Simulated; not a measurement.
# Sb2Na2Ti2O, PBE +U: a self-consistent calculation at fixed positions

Program: an electronic-structure code (development build), plane waves with its own PAW datasets. The cell is a slab in vacuum. It was generated, and needn't be a real material.

## Input

Lengths are in Å, energies in eV and positions fractional. Keys for the starting density, mixing and convergence are left out.

```yaml
crystal:
  lattice:
    - [5.96066, 0.0, 0.0]
    - [-0.050356, 8.865592, 0.0]
    - [0.0, 0.0, 19.01536617]
  atoms:
    - { symbol: Sb, position: [0.941246, 0.798532, 0.4861396] }
    - { symbol: Sb, position: [0.410508, 0.354366, 0.55299309] }
    - { symbol: Na, position: [0.964239, 0.455469, 0.53939675] }
    - { symbol: Na, position: [0.425778, 0.700483, 0.50014042] }
    - { symbol: Ti, position: [0.694391, 0.086103, 0.51996181] }
    - { symbol: Ti, position: [0.188519, 0.070006, 0.52000766] }
    - { symbol: O, position: [0.4456, 0.008332, 0.44700691] }
kpoints:
  mp_grid: { grid: [3, 2, 1], shift: [0.0, 0.0, 0.0] }
magnetization:
  spin_polarized: true
scf:
  occupations: { method: gaussian, width: 0.103 }
hamiltonian:
  pseudopotentials: { kind: paw }
  xc: pbe
  hubbard:
    projectors: all-electron-ortho-atomic
    sites: [{ species: Ti, l: d, u_eff: 4.24 }]
efield:
  axis: 3
  dipole_correction: true
basis:
  ecutwfc: 420
```

## Result

- Free energy: -21501.2518 eV per cell, -3071.6074 eV per atom (its zero depends on the PAW datasets)
- Energy extrapolated to zero smearing: -21501.2507 eV per cell
- Valence electrons: 78
- k-points at the start of the run: 4
- Spin: collinear
- Total spin moment of the cell: about 2.0 μB

Electrons near each atom are the smooth valence density's integral over a sphere (radii in Å: Sb 1.40, Na 1.40, Ti 1.40, O 0.95). The spheres may overlap, only waves up to 11 Å⁻¹ are summed, and the values aren't ionic charges. The spin moments are the program's own, from other spheres that don't overlap.

| Atom | Electrons | Spin moment, μB |
|---|---|---|
| Sb 1 | 13.08 | -0.40 |
| Sb 2 | 13.11 | -0.31 |
| Na 3 | 8.25 | -0.01 |
| Na 4 | 8.22 | -0.02 |
| Ti 5 | 10.55 | 1.24 |
| Ti 6 | 10.63 | 1.28 |
| O 7 | 5.49 | -0.32 |

Long-wave Fourier components of the smooth valence density, as its integral over the cell times exp(-iG·r), in electrons:

| h k l | d, Å | Re | Im |
|---|---|---|---|
| 0 0 1 | 19.015 | -75.2 | 6.66 |
| 0 0 2 | 9.508 | 67.4 | -12.2 |
| 0 1 0 | 8.866 | 10.4 | -2.74 |
| 0 1 1 | 8.035 | -3.97 | -2.79 |
| 0 1 -1 | 8.035 | -16.9 | 6.64 |
| 0 1 2 | 6.484 | -1.45 | 8.81 |
| 0 1 -2 | 6.484 | 22.4 | -8.25 |
| 0 0 3 | 6.338 | -56.3 | 16.0 |
| 1 0 0 | 5.961 | -3.38 | -5.94 |
| 1 0 1 | 5.688 | 4.26 | 4.63 |
| 1 0 -1 | 5.688 | 1.20 | 6.30 |
| 0 1 3 | 5.156 | 5.27 | -14.2 |
| 0 1 -3 | 5.156 | -26.2 | 7.51 |
| 1 0 2 | 5.050 | -3.73 | -2.78 |

This state isn't known to be the ground state.
